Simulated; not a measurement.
# ZnSm, a composed functional: a self-consistent calculation at fixed positions

Program: an electronic-structure code (development build), plane waves with its own PAW datasets. The cell is a known structure type with other elements put in, at an estimated volume. It was generated, and needn't be a real material.

## Input

Lengths are in Å, energies in eV and positions fractional. Keys for the starting density, mixing and convergence are left out.

```yaml
crystal:
  lattice:
    - [0.0, 2.994571, 2.994571]
    - [2.994571, 0.0, 2.994571]
    - [2.994571, 2.994571, 0.0]
  atoms:
    - { symbol: Zn, position: [0.0, 0.0, 0.0] }
    - { symbol: Sm, position: [0.25, 0.25, 0.25] }
kpoints:
  mp_grid: { grid: [5, 5, 5], shift: [0.0, 0.0, 0.0] }
magnetization:
  spin_polarized: false
scf:
  occupations: { method: methfessel_paxton, width: 0.0451 }
  lower_state_search: "off"
hamiltonian:
  pseudopotentials: { kind: paw }
  xc: { exchange: { pbe: 0.51, slater: 0.49 }, correlation: pbe }
basis:
  ecutwfc: 420
```

## Result

- Free energy: -11373.9814 eV per cell, -5686.9907 eV per atom (its zero depends on the PAW datasets)
- Energy extrapolated to zero smearing: -11373.9815 eV per cell
- Valence electrons: 28
- k-points at the start of the run: 10
- Spin: not polarised

Electrons near each atom are the smooth valence density's integral over a sphere (radii in Å: Zn 1.40, Sm 1.40). The spheres may overlap, only waves up to 11 Å⁻¹ are summed, and the values aren't ionic charges.

| Atom | Electrons |
|---|---|
| Zn 1 | 11.63 |
| Sm 2 | 13.89 |

Long-wave Fourier components of the smooth valence density, as its integral over the cell times exp(-iG·r), in electrons:

| h k l | d, Å | Re | Im |
|---|---|---|---|
| 0 0 1 | 3.458 | 9.10 | -9.72 |
| 0 1 0 | 3.458 | 9.10 | -9.72 |
| 1 0 0 | 3.458 | 9.10 | -9.72 |
| 1 1 1 | 3.458 | 9.10 | 9.72 |
| 0 1 1 | 2.995 | -0.28 | 0.00 |
| 1 0 1 | 2.995 | -0.28 | 0.00 |
| 1 1 0 | 2.995 | -0.28 | 0.00 |
| 0 1 -1 | 2.118 | 12.3 | 0.00 |
| 1 0 -1 | 2.118 | 12.3 | 0.00 |
| 1 1 2 | 2.118 | 12.3 | 0.00 |
| 1 -1 0 | 2.118 | 12.3 | 0.00 |
| 1 2 1 | 2.118 | 12.3 | 0.00 |
| 2 1 1 | 2.118 | 12.3 | 0.00 |
| 0 1 2 | 1.806 | 5.71 | 4.16 |

This state isn't known to be the ground state.
